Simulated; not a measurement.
# Co4F8, r2SCAN: a self-consistent calculation at fixed positions

Program: an electronic-structure code (development build), plane waves with its own PAW datasets. The cell is a slab in vacuum. It was generated, and needn't be a real material.

## Input

Lengths are in Å, energies in eV and positions fractional. Keys for the starting density, mixing and convergence are left out.

```yaml
crystal:
  lattice:
    - [4.511675, 0.0, 0.0]
    - [0.21571, -4.598918, 0.0]
    - [0.0, 0.0, 22.00237237]
  atoms:
    - { symbol: Co, position: [0.073836, 0.91237, 0.46644831] }
    - { symbol: Co, position: [0.035061, 0.906373, 0.61367802] }
    - { symbol: Co, position: [0.498573, 0.478863, 0.39884126] }
    - { symbol: Co, position: [0.556321, 0.412878, 0.54315393] }
    - { symbol: F, position: [0.32657, 0.221617, 0.46967048] }
    - { symbol: F, position: [0.341966, 0.21296, 0.60241995] }
    - { symbol: F, position: [0.85568, 0.168528, 0.38632198] }
    - { symbol: F, position: [0.873296, 0.166969, 0.53795777] }
    - { symbol: F, position: [0.705758, 0.634169, 0.47381781] }
    - { symbol: F, position: [0.758486, 0.605845, 0.60505952] }
    - { symbol: F, position: [0.210095, 0.757837, 0.38998191] }
    - { symbol: F, position: [0.169518, 0.710411, 0.52855244] }
kpoints:
  mp_grid: { grid: [4, 4, 1], shift: [0.0, 0.0, 0.0] }
magnetization:
  spin_polarized: false
scf:
  occupations: { method: fermi_dirac }
  lower_state_search: "off"
hamiltonian:
  pseudopotentials: { kind: paw }
  xc: r2scan
efield:
  axis: 3
  dipole_correction: true
basis:
  ecutwfc: 500
```

## Result

- Free energy: -26995.9977 eV per cell, -2249.6665 eV per atom (its zero depends on the PAW datasets)
- Energy extrapolated to zero smearing: -26995.7746 eV per cell
- Valence electrons: 124
- k-points at the start of the run: 10
- Spin: not polarised

Electrons near each atom are the smooth valence density's integral over a sphere (radii in Å: Co 1.39, F 0.96). The spheres may overlap, only waves up to 11 Å⁻¹ are summed, and the values aren't ionic charges.

| Atom | Electrons |
|---|---|
| Co 1 | 17.30 |
| Co 2 | 16.20 |
| Co 3 | 16.46 |
| Co 4 | 17.18 |
| F 5 | 6.73 |
| F 6 | 6.73 |
| F 7 | 6.65 |
| F 8 | 6.77 |
| F 9 | 6.72 |
| F 10 | 6.74 |
| F 11 | 6.76 |
| F 12 | 6.82 |

Long-wave Fourier components of the smooth valence density, as the integral over the cell of the density times exp(-iG·r), in electrons:

| h k l | d, Å | Re | Im |
|---|---|---|---|
| 0 0 1 | 22.002 | -108 | 1.87 |
| 0 0 2 | 11.001 | 67.8 | -2.84 |
| 0 0 3 | 7.334 | -20.3 | 2.55 |
| 0 0 4 | 5.501 | -15.1 | -1.38 |
| 0 1 0 | 4.599 | -3.84 | 3.73 |
| 1 0 0 | 4.507 | 4.26 | -5.29 |
| 0 1 1 | 4.502 | 2.63 | 4.20 |
| 0 1 -1 | 4.502 | 5.20 | -9.58 |
| 1 0 1 | 4.415 | -5.14 | 12.9 |
| 1 0 -1 | 4.415 | -0.89 | -3.61 |
| 0 0 5 | 4.401 | 27.6 | 0.13 |
| 0 1 2 | 4.243 | -3.35 | -8.72 |
| 0 1 -2 | 4.243 | -4.08 | 9.20 |
| 1 0 2 | 4.170 | 4.74 | -14.4 |

This state isn't known to be the ground state. Spin polarisation was switched off, and a magnetic state may lie much lower.
